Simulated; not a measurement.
# Ga2I6, a composed functional: a self-consistent calculation at fixed positions

Program: an electronic-structure code (development build), plane waves with its own PAW datasets. The cell is a known structure type with other elements put in, at an estimated volume. It was generated, and needn't be a real material.

## Input

Lengths are in Å, energies in eV and positions fractional. Keys for the starting density, mixing and convergence are left out.

```yaml
crystal:
  lattice:
    - [3.582577, 6.205204, 0.0]
    - [-3.582577, 6.205204, 0.0]
    - [0.0, -4.136803, 7.102856]
  atoms:
    - { symbol: Ga, position: [0.1985, 0.1985, 0.5955] }
    - { symbol: Ga, position: [0.8015, 0.8015, 0.4045] }
    - { symbol: I, position: [0.4307, 0.067, 0.2466] }
    - { symbol: I, position: [0.7489, 0.4307, 0.2466] }
    - { symbol: I, position: [0.067, 0.7489, 0.2466] }
    - { symbol: I, position: [0.5693, 0.933, 0.7534] }
    - { symbol: I, position: [0.2511, 0.5693, 0.7534] }
    - { symbol: I, position: [0.933, 0.2511, 0.7534] }
kpoints:
  mp_grid: { grid: [3, 3, 3], shift: [0.0, 0.0, 0.0] }
magnetization:
  spin_polarized: false
scf:
  occupations: { method: fermi_dirac }
  lower_state_search: "off"
hamiltonian:
  pseudopotentials: { kind: paw }
  xc: { exchange: { slater: 0.25, b88: 0.75 }, correlation: lyp }
basis:
  ecutwfc: 420
```

## Result

- Free energy: -52352.1330 eV per cell, -6544.0166 eV per atom (its zero depends on the PAW datasets)
- Energy extrapolated to zero smearing: -52352.1286 eV per cell
- Valence electrons: 128
- k-points at the start of the run: 6
- Spin: not polarised

Electrons near each atom are the smooth valence density's integral over a sphere (radii in Å: Ga 1.40, I 1.40). The spheres may overlap, only waves up to 11 Å⁻¹ are summed, and the values aren't ionic charges.

| Atom | Electrons |
|---|---|
| Ga 1 | 11.94 |
| Ga 2 | 11.94 |
| I 3 | 15.09 |
| I 4 | 15.09 |
| I 5 | 15.09 |
| I 6 | 15.09 |
| I 7 | 15.09 |
| I 8 | 15.09 |

Long-wave Fourier components of the smooth valence density, as its integral over the cell times exp(-iG·r), in electrons:

| h k l | d, Å | Re | Im |
|---|---|---|---|
| 0 0 1 | 7.103 | -17.7 | 0.00 |
| 0 1 0 | 5.958 | 7.19 | 0.00 |
| 1 0 0 | 5.958 | 7.19 | 0.00 |
| 1 1 -1 | 5.958 | 7.19 | 0.00 |
| 0 1 -1 | 5.362 | -22.6 | 0.00 |
| 1 0 -1 | 5.362 | -22.6 | 0.00 |
| 1 1 0 | 5.362 | -22.6 | 0.00 |
| 0 1 1 | 4.042 | 9.97 | 0.00 |
| 1 0 1 | 4.042 | 9.97 | 0.00 |
| 1 1 -2 | 4.042 | 9.97 | 0.00 |
| 1 2 -1 | 3.583 | -14.8 | 0.00 |
| 1 -1 0 | 3.583 | -14.8 | 0.00 |
| 2 1 -1 | 3.583 | -14.8 | 0.00 |
| 0 0 2 | 3.551 | -62.1 | 0.00 |

This state isn't known to be the ground state.
